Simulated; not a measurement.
# Tm2Fe2Si4, r2SCAN: a self-consistent calculation at fixed positions

Program: an electronic-structure code (development build), plane waves with its own PAW datasets. The cell is a known structure type with other elements put in, at an estimated volume. It was generated, and needn't be a real material.

## Input

Lengths are in Å, energies in eV and positions fractional. Keys for the starting density, mixing and convergence are left out.

```yaml
crystal:
  lattice:
    - [3.99330099, 0.0, 0.0]
    - [1.996651, -8.29220721, 0.0]
    - [0.0, 0.0, -3.90862757]
  atoms:
    - { symbol: Tm, position: [0.1039, 0.7922, 0.75], spin: 0.53 }
    - { symbol: Tm, position: [0.8961, 0.2078, 0.25], spin: 0.53 }
    - { symbol: Fe, position: [0.7507, 0.4986, 0.75], spin: 0.53 }
    - { symbol: Fe, position: [0.2493, 0.5014, 0.25], spin: 0.53 }
    - { symbol: Si, position: [0.4642, 0.0716, 0.75], spin: 0.53 }
    - { symbol: Si, position: [0.5358, 0.9284, 0.25], spin: 0.53 }
    - { symbol: Si, position: [0.32, 0.36, 0.75], spin: 0.53 }
    - { symbol: Si, position: [0.68, 0.64, 0.25], spin: 0.53 }
kpoints:
  mp_grid: { grid: [5, 2, 5], shift: [0.0, 0.0, 0.5] }
magnetization:
  spin_polarized: true
scf:
  occupations: { method: fermi_dirac }
  lower_state_search: "off"
hamiltonian:
  pseudopotentials: { kind: paw }
  xc: r2scan
basis:
  ecutwfc: 500
```

## Result

- Free energy: -37378.0758 eV per cell, -4672.2595 eV per atom (its zero depends on the PAW datasets)
- Valence electrons: 94
- Spin: collinear
- Total spin moment of the cell: about 5.3 μB

Electrons near each atom are the smooth valence density's integral over a sphere (radii in Å: Tm 1.40, Fe 1.40, Si 1.40). The spheres may overlap, only waves up to 11 Å⁻¹ are summed, and the values aren't ionic charges. The spin moments are the program's own, from other spheres that don't overlap.

| Atom | Electrons | Spin moment, μB |
|---|---|---|
| Tm 1 | 20.81 | 1.66 |
| Tm 2 | 20.81 | 1.66 |
| Fe 3 | 16.15 | 1.13 |
| Fe 4 | 16.15 | 1.13 |
| Si 5 | 3.74 | -0.01 |
| Si 6 | 3.74 | -0.01 |
| Si 7 | 3.93 | -0.06 |
| Si 8 | 3.93 | -0.06 |

Long-wave Fourier components of the smooth valence density, as its integral over the cell times exp(-iG·r), in electrons:

| h k l | d, Å | Re | Im |
|---|---|---|---|
| 0 1 0 | 8.292 | -17.4 | 0.00 |
| 0 2 0 | 4.146 | -3.11 | 0.00 |
| 1 0 0 | 3.882 | 23.2 | 0.00 |
| 1 1 0 | 3.882 | 23.2 | 0.00 |
| 0 1 1 | 3.535 | -28.8 | 0.00 |
| 0 1 -1 | 3.535 | 28.8 | 0.00 |
| 1 -1 0 | 3.237 | -12.2 | 0.00 |
| 1 2 0 | 3.237 | -12.2 | 0.00 |
| 0 2 1 | 2.844 | -16.0 | 0.00 |
| 0 2 -1 | 2.844 | 16.0 | 0.00 |
| 0 3 0 | 2.764 | -41.1 | 0.00 |
| 1 0 1 | 2.755 | -1.88 | 0.00 |
| 1 0 -1 | 2.755 | 1.88 | 0.00 |
| 1 1 1 | 2.755 | 1.87 | 0.00 |

A later search on this cell and these settings reached a state 2.5 meV per atom lower, so the state above isn't the ground state. An open f shell has many self-consistent states, and a run often ends in a higher one.
